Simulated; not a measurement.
# Ca4Si6PdAg, PBE: a self-consistent calculation at fixed positions

Program: an electronic-structure code (development build), plane waves with its own PAW datasets. The cell is a crystal's, with a point defect. It was generated, and needn't be a real material.

## Input

Lengths are in Å, energies in eV and positions fractional. Keys for the starting density, mixing and convergence are left out.

```yaml
crystal:
  lattice:
    - [-4.454367, 7.236862, 0.100173]
    - [4.242015, -0.062512, 4.21732]
    - [3.86663, 6.897272, 0.256965]
  atoms:
    - { symbol: Ca, position: [0.242691, 0.494735, 0.755102] }
    - { symbol: Ca, position: [0.745742, 0.507397, 0.251353] }
    - { symbol: Ca, position: [0.253757, 0.510846, 0.245455] }
    - { symbol: Ca, position: [0.749776, 0.491198, 0.748856] }
    - { symbol: Si, position: [0.847929, 0.012606, 0.315694] }
    - { symbol: Si, position: [0.162695, 0.001222, 0.672633] }
    - { symbol: Si, position: [0.677085, 0.997885, 0.159808] }
    - { symbol: Si, position: [0.324118, 0.996917, 0.834249] }
    - { symbol: Si, position: [0.15918, 0.00156, 0.159818] }
    - { symbol: Si, position: [0.837492, 0.990476, 0.848265] }
    - { symbol: Pd, position: [0.666727, 0.003571, 0.664579] }
    - { symbol: Ag, position: [0.328218, 0.993371, 0.336821] }
kpoints:
  mp_grid: { grid: [4, 4, 4], shift: [0.5, 0.0, 0.0] }
magnetization:
  spin_polarized: false
scf:
  occupations: { method: fermi_dirac }
  lower_state_search: "off"
hamiltonian:
  pseudopotentials: { kind: paw }
  xc: pbe
basis:
  ecutwfc: 420
```

## Result

- Free energy: -25651.6688 eV per cell, -2137.6391 eV per atom (its zero depends on the PAW datasets)
- Energy extrapolated to zero smearing: -25651.6147 eV per cell
- Valence electrons: 101
- k-points at the start of the run: 32
- Spin: not polarised

Electrons near each atom are the smooth valence density's integral over a sphere (radii in Å: Ca 1.40, Si 1.40, Pd 1.40, Ag 1.40). The spheres may overlap, only waves up to 11 Å⁻¹ are summed, and the values aren't ionic charges.

| Atom | Electrons |
|---|---|
| Ca 1 | 8.53 |
| Ca 2 | 8.53 |
| Ca 3 | 8.47 |
| Ca 4 | 8.47 |
| Si 5 | 3.57 |
| Si 6 | 3.61 |
| Si 7 | 3.60 |
| Si 8 | 3.57 |
| Si 9 | 3.58 |
| Si 10 | 3.60 |
| Pd 11 | 17.43 |
| Ag 12 | 18.35 |

Long-wave Fourier components of the smooth valence density, as its integral over the cell times exp(-iG·r), in electrons:

| h k l | d, Å | Re | Im |
|---|---|---|---|
| 1 0 1 | 7.042 | -12.8 | 0.85 |
| 1 -1 0 | 5.548 | -13.4 | -0.81 |
| 1 0 0 | 5.498 | -12.2 | -1.09 |
| 0 1 1 | 5.462 | -11.2 | -0.74 |
| 0 0 1 | 5.144 | -12.6 | -0.80 |
| 1 -1 -1 | 4.147 | 25.2 | 1.87 |
| 0 1 0 | 4.132 | 13.6 | 0.49 |
| 2 0 1 | 3.815 | 24.8 | 0.65 |
| 2 -1 1 | 3.732 | 25.5 | 0.68 |
| 2 -1 0 | 3.712 | 7.11 | 1.39 |
| 1 1 2 | 3.654 | 23.8 | 0.70 |
| 1 1 1 | 3.650 | -12.6 | 0.33 |
| 2 0 2 | 3.521 | 6.68 | -0.49 |
| 1 -1 1 | 3.483 | -10.5 | 0.80 |

This state isn't known to be the ground state.
